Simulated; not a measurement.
# Ga2Zr4, LDA: a self-consistent calculation at fixed positions

Program: an electronic-structure code (development build), plane waves with its own PAW datasets. The cell matches entry 1524521 of the Crystallography Open Database, at 0.964 times its volume per atom.

## Input

Lengths are in Å, energies in eV and positions fractional. Keys for the starting density, mixing and convergence are left out.

```yaml
crystal:
  lattice:
    - [-3.31292468, 3.31292468, 2.68520744]
    - [3.31292468, -3.31292468, 2.68520744]
    - [3.31292468, 3.31292468, -2.68520744]
  atoms:
    - { symbol: Ga, position: [0.25, 0.25, 0.0] }
    - { symbol: Ga, position: [0.75, 0.75, 0.0] }
    - { symbol: Zr, position: [0.6543, 0.1543, 0.8086] }
    - { symbol: Zr, position: [0.1543, 0.3457, 0.5] }
    - { symbol: Zr, position: [0.3457, 0.8457, 0.1914] }
    - { symbol: Zr, position: [0.8457, 0.6543, 0.5] }
kpoints:
  mp_grid: { grid: [4, 4, 4], shift: [0.5, 0.5, 0.5] }
magnetization:
  spin_polarized: false
scf:
  occupations: { method: fermi_dirac }
hamiltonian:
  pseudopotentials: { kind: paw }
  xc: lda
basis:
  ecutwfc: 420
```

## Result

- Free energy: -23726.9894 eV per cell, -3954.4982 eV per atom (its zero depends on the PAW datasets)
- Energy extrapolated to zero smearing: -23726.8818 eV per cell
- Valence electrons: 74
- k-points at the start of the run: 11
- Spin: not polarised

Electrons near each atom are the smooth valence density's integral over a sphere (radii in Å: Ga 1.40, Zr 1.40). The spheres may overlap, only waves up to 11 Å⁻¹ are summed, and the values aren't ionic charges.

| Atom | Electrons |
|---|---|
| Ga 1 | 12.48 |
| Ga 2 | 12.48 |
| Zr 3 | 10.07 |
| Zr 4 | 10.07 |
| Zr 5 | 10.07 |
| Zr 6 | 10.07 |

Long-wave Fourier components of the smooth valence density, as its integral over the cell times exp(-iG·r), in electrons:

| h k l | d, Å | Re | Im |
|---|---|---|---|
| 1 -1 0 | 4.685 | 10.9 | 0.00 |
| 0 0 1 | 4.685 | 10.9 | 0.00 |
| 1 -1 -1 | 3.313 | 9.71 | 0.00 |
| 1 -1 1 | 3.313 | 9.71 | 0.00 |
| 1 1 -1 | 2.685 | 3.23 | 0.00 |
| 2 -1 -1 | 2.594 | -15.0 | 0.00 |
| 0 1 1 | 2.594 | 15.0 | 0.00 |
| 0 1 -2 | 2.594 | -15.0 | 0.00 |
| 1 0 1 | 2.594 | -15.0 | 0.00 |
| 1 0 -2 | 2.594 | 15.0 | 0.00 |
| 1 -2 0 | 2.594 | -15.0 | 0.00 |
| 1 -2 1 | 2.594 | 15.0 | 0.00 |
| 2 -1 0 | 2.594 | 15.0 | 0.00 |
| 2 -2 0 | 2.343 | 17.7 | 0.00 |

This state isn't known to be the ground state.
